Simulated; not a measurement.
# In2P2Ge, LDA: a self-consistent calculation at fixed positions

Program: an electronic-structure code (development build), plane waves with its own PAW datasets. The cell is a crystal's, with a point defect. It was generated, and needn't be a real material.

## Input

Lengths are in Å, energies in eV and positions fractional. Keys for the starting density, mixing and convergence are left out.

```yaml
crystal:
  lattice:
    - [-3.055922, 6.098597, 3.077045]
    - [3.074515, 0.018622, 3.058394]
    - [3.071962, 3.046731, 0.021175]
  atoms:
    - { symbol: In, position: [0.998882, 0.972999, 0.010914] }
    - { symbol: In, position: [0.522505, 0.583338, 0.890146] }
    - { symbol: P, position: [0.149111, 0.340303, 0.263234] }
    - { symbol: P, position: [0.639311, 0.931355, 0.218788] }
    - { symbol: Ge, position: [0.715759, 0.262103, 0.58944] }
kpoints:
  mp_grid: { grid: [3, 5, 5], shift: [0.0, 0.0, 0.5] }
magnetization:
  spin_polarized: false
scf:
  occupations: { method: gaussian, width: 0.1297 }
  lower_state_search: "off"
hamiltonian:
  pseudopotentials: { kind: paw }
  xc: lda
basis:
  ecutwfc: 420
```

## Result

- Free energy: -16579.6694 eV per cell, -3315.9339 eV per atom (its zero depends on the PAW datasets)
- Energy extrapolated to zero smearing: -16579.6639 eV per cell
- Valence electrons: 50
- k-points at the start of the run: 38
- Spin: not polarised

Electrons near each atom are the smooth valence density's integral over a sphere (radii in Å: In 1.40, P 1.39, Ge 1.40). The spheres may overlap, only waves up to 11 Å⁻¹ are summed, and the values aren't ionic charges.

| Atom | Electrons |
|---|---|
| In 1 | 11.49 |
| In 2 | 11.73 |
| P 3 | 4.28 |
| P 4 | 4.82 |
| Ge 5 | 13.15 |

Long-wave Fourier components of the smooth valence density, as its integral over the cell times exp(-iG·r), in electrons:

| h k l | d, Å | Re | Im |
|---|---|---|---|
| 1 0 0 | 7.064 | -2.83 | 14.1 |
| 0 1 1 | 3.706 | 5.94 | 7.55 |
| 0 1 0 | 3.675 | 1.15 | -5.88 |
| 1 0 1 | 3.665 | -2.94 | -14.6 |
| 1 1 1 | 3.546 | 8.13 | 10.2 |
| 2 0 0 | 3.532 | 6.08 | -11.3 |
| 1 -1 0 | 3.517 | 6.50 | 3.30 |
| 0 0 1 | 3.514 | 6.43 | 5.71 |
| 1 -1 -1 | 3.069 | 17.8 | 4.70 |
| 1 1 0 | 3.052 | 19.7 | -1.34 |
| 2 0 1 | 3.043 | 20.8 | 1.96 |
| 2 1 1 | 2.814 | -2.12 | -7.23 |
| 1 0 -1 | 2.799 | 8.58 | -0.56 |
| 2 -1 0 | 2.798 | 5.12 | -11.7 |

This state isn't known to be the ground state.
